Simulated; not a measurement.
# RbF, a composed functional: a self-consistent calculation at fixed positions

Program: an electronic-structure code (development build), plane waves with its own PAW datasets. The cell is a known structure type with other elements put in, at an estimated volume. It was generated, and needn't be a real material.

## Input

Lengths are in Å, energies in eV and positions fractional. Keys for the starting density, mixing and convergence are left out.

```yaml
crystal:
  lattice:
    - [-2.92224, 3.099943, 0.0]
    - [2.92224, 0.0, 3.429965]
    - [2.92224, 3.099943, 0.0]
  atoms:
    - { symbol: Rb, position: [0.0, 0.0, 0.0] }
    - { symbol: F, position: [0.5, 0.0, 0.5] }
kpoints:
  mp_grid: { grid: [3, 3, 3], shift: [0, 0, 0] }
magnetization:
  spin_polarized: false
scf:
  occupations: { method: fermi_dirac, width: 0.0316 }
hamiltonian:
  pseudopotentials: { kind: paw }
  xc: { preset: r2scan0, exx: 0.08 }
basis:
  ecutwfc: 500
```

## Result

The hybrid ran on the mesh above. Its free energy and density were then corrected to a 5×5×5 mesh, by adding the change that an r2SCAN run showed between the two meshes.

- Free energy: -4090.0283 eV per cell, -2045.0142 eV per atom (its zero depends on the PAW datasets)
- Valence electrons: 16
- k-points at the start of the run: 8
- Spin: not polarised

Electrons near each atom are the smooth valence density's integral over a sphere (radii in Å: Rb 1.40, F 0.96). The spheres may overlap, only waves up to 11 Å⁻¹ are summed, and the values aren't ionic charges.

| Atom | Electrons |
|---|---|
| Rb 1 | 7.44 |
| F 2 | 6.68 |

Long-wave Fourier components of the smooth valence density, as the integral over the cell of the density times exp(-iG·r), in electrons:

| h k l | d, Å | Re | Im |
|---|---|---|---|
| 0 0 1 | 3.615 | -1.02 | 0.00 |
| 0 1 1 | 3.615 | -1.02 | 0.00 |
| 1 0 0 | 3.615 | -1.02 | 0.00 |
| 1 -1 0 | 3.615 | -1.02 | 0.00 |
| 0 1 0 | 3.430 | 10.9 | 0.00 |
| 1 0 1 | 3.100 | 10.1 | 0.00 |
| 1 -1 -1 | 2.922 | 9.60 | 0.00 |
| 1 1 1 | 2.300 | 7.24 | 0.00 |
| 1 -1 1 | 2.300 | 7.24 | 0.00 |
| 1 0 -1 | 2.224 | 6.90 | 0.00 |
| 1 -2 -1 | 2.224 | 6.90 | 0.00 |
| 0 1 2 | 2.126 | 6.43 | 0.00 |
| 2 -1 0 | 2.126 | 6.43 | 0.00 |
| 0 1 -1 | 2.014 | -2.10 | 0.00 |

This state isn't known to be the ground state.
